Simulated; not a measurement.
# HfLi2F6, PBEsol: a self-consistent calculation at fixed positions

Program: an electronic-structure code (development build), plane waves with its own PAW datasets. The cell matches entry 4331655 of the Crystallography Open Database, at 0.977 times its volume per atom.

## Input

Lengths are in Å, energies in eV and positions fractional. Keys for the starting density, mixing and convergence are left out.

```yaml
crystal:
  lattice:
    - [2.468521, 4.275601, 0.0]
    - [-2.468521, 4.275601, 0.0]
    - [0.0, 0.0, 4.609646]
  atoms:
    - { symbol: Hf, position: [0.0, 0.0, 0.0] }
    - { symbol: Li, position: [0.3333, 0.3334, 0.5] }
    - { symbol: Li, position: [0.6667, 0.6666, 0.5] }
    - { symbol: F, position: [0.0, 0.3278, 0.2554] }
    - { symbol: F, position: [0.6722, 0.0, 0.2554] }
    - { symbol: F, position: [0.3278, 0.6722, 0.2554] }
    - { symbol: F, position: [0.6722, 0.3278, 0.7446] }
    - { symbol: F, position: [0.3278, 0.0, 0.7446] }
    - { symbol: F, position: [0.0, 0.6722, 0.7446] }
kpoints:
  mp_grid: { grid: [4, 4, 4], shift: [0.0, 0.0, 0.0] }
magnetization:
  spin_polarized: false
scf:
  occupations: { method: fermi_dirac }
  lower_state_search: "off"
hamiltonian:
  pseudopotentials: { kind: paw }
  xc: pbesol
basis:
  ecutwfc: 420
```

## Result

- Free energy: -20820.8607 eV per cell, -2313.4290 eV per atom (its zero depends on the PAW datasets)
- Energy extrapolated to zero smearing: -20820.8607 eV per cell
- Valence electrons: 74
- k-points at the start of the run: 24
- Spin: not polarised

Electrons near each atom are the smooth valence density's integral over a sphere (radii in Å: Hf 1.40, Li 1.40, F 0.96). The spheres may overlap, only waves up to 11 Å⁻¹ are summed, and the values aren't ionic charges.

| Atom | Electrons |
|---|---|
| Hf 1 | 24.55 |
| Li 2 | 3.56 |
| Li 3 | 3.56 |
| F 4 | 6.75 |
| F 5 | 6.75 |
| F 6 | 6.75 |
| F 7 | 6.75 |
| F 8 | 6.75 |
| F 9 | 6.75 |

Long-wave Fourier components of the smooth valence density, as its integral over the cell times exp(-iG·r), in electrons:

| h k l | d, Å | Re | Im |
|---|---|---|---|
| 0 0 1 | 4.610 | 15.3 | 0.00 |
| 0 1 0 | 4.276 | 19.1 | 0.00 |
| 1 1 0 | 4.276 | 19.1 | 0.00 |
| 1 0 0 | 4.276 | 19.1 | 0.00 |
| 0 1 1 | 3.135 | 19.6 | 0.00 |
| 0 1 -1 | 3.135 | 19.6 | 0.00 |
| 1 1 1 | 3.135 | 19.6 | 0.00 |
| 1 1 -1 | 3.135 | 19.6 | 0.00 |
| 1 0 1 | 3.135 | 19.6 | 0.00 |
| 1 0 -1 | 3.135 | 19.6 | 0.00 |
| 1 2 0 | 2.469 | 3.90 | 0.00 |
| 1 -1 0 | 2.469 | 3.90 | 0.00 |
| 2 1 0 | 2.469 | 3.90 | 0.00 |
| 0 0 2 | 2.305 | -10.0 | 0.00 |

This state isn't known to be the ground state.
